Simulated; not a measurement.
# P2O6Pb, r2SCAN: a self-consistent calculation at fixed positions

Program: an electronic-structure code (development build), plane waves with its own PAW datasets. The cell is a known structure type with other elements put in, at an estimated volume. It was generated, and needn't be a real material.

## Input

Lengths are in Å, energies in eV and positions fractional. Keys for the starting density, mixing and convergence are left out.

```yaml
crystal:
  lattice:
    - [2.495167, 4.321754, 0.0]
    - [-2.495167, 4.321754, 0.0]
    - [0.0, 0.0, 5.062863]
  atoms:
    - { symbol: P, position: [0.6667, 0.6666, 0.5] }
    - { symbol: O, position: [0.38, 0.62, 0.29] }
    - { symbol: O, position: [0.0, 0.38, 0.29] }
    - { symbol: O, position: [0.62, 0.0, 0.29] }
    - { symbol: O, position: [0.0, 0.62, 0.71] }
    - { symbol: O, position: [0.62, 0.38, 0.71] }
    - { symbol: O, position: [0.38, 0.0, 0.71] }
    - { symbol: Pb, position: [0.0, 0.0, 0.0] }
    - { symbol: P, position: [0.3333, 0.3334, 0.5] }
kpoints:
  mp_grid: { grid: [4, 4, 4], shift: [0.0, 0.0, 0.5] }
magnetization:
  spin_polarized: false
scf:
  occupations: { method: gaussian, width: 0.0303 }
  lower_state_search: "off"
hamiltonian:
  pseudopotentials: { kind: paw }
  xc: r2scan
basis:
  ecutwfc: 500
```

## Result

- Free energy: -16848.6407 eV per cell, -1872.0712 eV per atom (its zero depends on the PAW datasets)
- Energy extrapolated to zero smearing: -16848.6407 eV per cell
- Valence electrons: 60
- k-points at the start of the run: 20
- Spin: not polarised

Electrons near each atom are the smooth valence density's integral over a sphere (radii in Å: P 1.39, O 0.95, Pb 1.40). The spheres may overlap, only waves up to 11 Å⁻¹ are summed, and the values aren't ionic charges.

| Atom | Electrons |
|---|---|
| P 1 | 5.82 |
| O 2 | 5.69 |
| O 3 | 5.69 |
| O 4 | 5.69 |
| O 5 | 5.69 |
| O 6 | 5.69 |
| O 7 | 5.69 |
| Pb 8 | 11.90 |
| P 9 | 5.82 |

Long-wave Fourier components of the smooth valence density, as the integral over the cell of the density times exp(-iG·r), in electrons:

| h k l | d, Å | Re | Im |
|---|---|---|---|
| 0 0 1 | 5.063 | -3.61 | 0.00 |
| 0 1 0 | 4.322 | 2.49 | 0.00 |
| 1 0 0 | 4.322 | 2.49 | 0.00 |
| 1 1 0 | 4.322 | 2.49 | 0.00 |
| 0 1 1 | 3.287 | 10.9 | 0.00 |
| 0 1 -1 | 3.287 | 10.9 | 0.00 |
| 1 0 1 | 3.287 | 10.9 | 0.00 |
| 1 0 -1 | 3.287 | 10.9 | 0.00 |
| 1 1 1 | 3.287 | 10.9 | 0.00 |
| 1 1 -1 | 3.287 | 10.9 | 0.00 |
| 0 0 2 | 2.531 | -12.4 | 0.00 |
| 1 -1 0 | 2.495 | -3.04 | 0.00 |
| 1 2 0 | 2.495 | -3.04 | 0.00 |
| 2 1 0 | 2.495 | -3.04 | 0.00 |

This state isn't known to be the ground state.
